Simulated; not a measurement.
# Pd3Mo3Pb3, PBE: a self-consistent calculation at fixed positions

Program: an electronic-structure code (development build), plane waves with its own PAW datasets. The cell is disordered. It was generated, and needn't be a real material.

## Input

Lengths are in Å, energies in eV and positions fractional. Keys for the starting density, mixing and convergence are left out.

```yaml
crystal:
  lattice:
    - [6.260013, 0.721903, 0.764144]
    - [0.361085, 5.475477, -0.131533]
    - [0.131639, 0.024099, 5.637057]
  atoms:
    - { symbol: Pd, position: [0.503575, 0.545394, 0.240321] }
    - { symbol: Pd, position: [0.499431, 0.703282, 0.795701] }
    - { symbol: Mo, position: [0.108062, 0.648761, 0.055941] }
    - { symbol: Mo, position: [0.904931, 0.224583, 0.149199] }
    - { symbol: Mo, position: [0.263851, 0.174689, 0.756793] }
    - { symbol: Pb, position: [0.151497, 0.741884, 0.560463] }
    - { symbol: Pb, position: [0.86954, 0.390737, 0.634497] }
    - { symbol: Pb, position: [0.756762, 0.83851, 0.415863] }
    - { symbol: Pd, position: [0.511153, 0.07177, 0.112998] }
kpoints:
  mp_grid: { grid: [3, 4, 3], shift: [0.5, 0.5, 0.0] }
magnetization:
  spin_polarized: false
scf:
  occupations: { method: fermi_dirac }
  lower_state_search: "off"
hamiltonian:
  pseudopotentials: { kind: paw }
  xc: pbe
basis:
  ecutwfc: 420
```

## Result

- Free energy: -71497.6777 eV per cell, -7944.1864 eV per atom (its zero depends on the PAW datasets)
- Energy extrapolated to zero smearing: -71497.5306 eV per cell
- Valence electrons: 138
- k-points at the start of the run: 18
- Spin: not polarised

Electrons near each atom are the smooth valence density's integral over a sphere (radii in Å: Pd 1.40, Mo 1.40, Pb 1.40). The spheres may overlap, only waves up to 11 Å⁻¹ are summed, and the values aren't ionic charges.

| Atom | Electrons |
|---|---|
| Pd 1 | 17.32 |
| Pd 2 | 17.43 |
| Mo 3 | 12.42 |
| Mo 4 | 12.41 |
| Mo 5 | 12.37 |
| Pb 6 | 12.34 |
| Pb 7 | 12.26 |
| Pb 8 | 12.36 |
| Pd 9 | 17.23 |

Long-wave Fourier components of the smooth valence density, as its integral over the cell times exp(-iG·r), in electrons:

| h k l | d, Å | Re | Im |
|---|---|---|---|
| 1 0 0 | 6.179 | -14.8 | -0.49 |
| 0 0 1 | 5.574 | 7.75 | -5.68 |
| 0 1 0 | 5.399 | -8.53 | 13.9 |
| 1 0 1 | 4.486 | 2.68 | -1.80 |
| 1 1 0 | 4.485 | 2.40 | -10.4 |
| 0 1 -1 | 3.967 | 8.41 | -9.45 |
| 1 0 -1 | 3.862 | -28.2 | -14.0 |
| 0 1 1 | 3.795 | -0.01 | -12.4 |
| 1 -1 0 | 3.745 | -9.47 | 11.0 |
| 1 1 1 | 3.623 | 17.9 | -6.98 |
| 1 1 -1 | 3.378 | -22.8 | 10.5 |
| 1 -1 1 | 3.300 | -7.80 | 3.28 |
| 2 0 0 | 3.090 | 21.7 | -0.25 |
| 1 -1 -1 | 2.947 | -12.2 | 3.79 |

This state isn't known to be the ground state.
